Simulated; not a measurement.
# Se6Tl6B2, r2SCAN: a self-consistent calculation at fixed positions

Program: an electronic-structure code (development build), plane waves with its own PAW datasets. The cell is a known structure type with other elements put in, at an estimated volume, with no exact symmetry. It was generated, and needn't be a real material.

## Input

Lengths are in Å, energies in eV and positions fractional. Keys for the starting density, mixing and convergence are left out.

```yaml
crystal:
  lattice:
    - [5.51927933, -0.04588666, -0.02747222]
    - [-0.08175058, 9.69516639, -0.11202268]
    - [-0.99260338, -0.06851823, 6.64553835]
  atoms:
    - { symbol: Se, position: [0.680986, 0.243312, 0.407256] }
    - { symbol: Se, position: [0.339654, 0.762625, 0.555786] }
    - { symbol: Tl, position: [0.729621, 0.538791, 0.342812] }
    - { symbol: Tl, position: [0.251631, 0.036951, 0.653509] }
    - { symbol: Tl, position: [0.259631, 0.456234, 0.679033] }
    - { symbol: Tl, position: [0.703976, 0.951963, 0.324054] }
    - { symbol: B, position: [0.416862, 0.26901, 0.265538] }
    - { symbol: B, position: [0.582806, 0.748049, 0.753588] }
    - { symbol: Se, position: [0.202695, 0.104918, 0.169014] }
    - { symbol: Se, position: [0.737056, 0.56923, 0.819976] }
    - { symbol: Se, position: [0.74357, 0.913699, 0.860459] }
    - { symbol: Se, position: [0.254091, 0.419855, 0.193113] }
    - { symbol: Tl, position: [0.821911, 0.237025, 0.958742] }
    - { symbol: Tl, position: [0.228226, 0.740758, 0.038142] }
kpoints:
  mp_grid: { grid: [4, 2, 3], shift: [0.5, 0.5, 0.5] }
magnetization:
  spin_polarized: false
scf:
  occupations: { method: fermi_dirac }
  lower_state_search: "off"
hamiltonian:
  pseudopotentials: { kind: paw }
  xc: r2scan
basis:
  ecutwfc: 500
```

## Result

- Free energy: -101935.6577 eV per cell, -7281.1184 eV per atom (its zero depends on the PAW datasets)
- Energy extrapolated to zero smearing: -101935.6574 eV per cell
- Valence electrons: 180
- k-points at the start of the run: 12
- Spin: not polarised

Electrons near each atom are the smooth valence density's integral over a sphere (radii in Å: Se 1.40, Tl 1.40, B 1.15). The spheres may overlap, only waves up to 11 Å⁻¹ are summed, and the values aren't ionic charges.

| Atom | Electrons |
|---|---|
| Se 1 | 15.59 |
| Se 2 | 15.44 |
| Tl 3 | 11.22 |
| Tl 4 | 11.22 |
| Tl 5 | 11.20 |
| Tl 6 | 11.21 |
| B 7 | 3.91 |
| B 8 | 3.43 |
| Se 9 | 15.23 |
| Se 10 | 15.19 |
| Se 11 | 15.25 |
| Se 12 | 15.43 |
| Tl 13 | 11.25 |
| Tl 14 | 11.16 |

Long-wave Fourier components of the smooth valence density, as its integral over the cell times exp(-iG·r), in electrons:

| h k l | d, Å | Re | Im |
|---|---|---|---|
| 0 1 0 | 9.692 | -0.37 | -2.00 |
| 0 0 1 | 6.639 | 0.98 | -4.87 |
| 0 1 -1 | 5.538 | 29.3 | 0.21 |
| 1 0 0 | 5.454 | -14.4 | 0.04 |
| 0 1 1 | 5.419 | -25.6 | -1.65 |
| 0 2 0 | 4.846 | 9.19 | 0.37 |
| 1 -1 0 | 4.794 | -0.05 | 9.76 |
| 1 1 0 | 4.713 | 5.37 | -7.04 |
| 1 0 -1 | 4.571 | 29.4 | 3.52 |
| 1 -1 -1 | 4.136 | 17.5 | 7.76 |
| 1 1 -1 | 4.133 | -20.2 | 4.25 |
| 0 2 -1 | 3.958 | 2.70 | -7.76 |
| 1 0 1 | 3.930 | 8.85 | 2.75 |
| 0 2 1 | 3.872 | 0.67 | 3.25 |

This state isn't known to be the ground state.
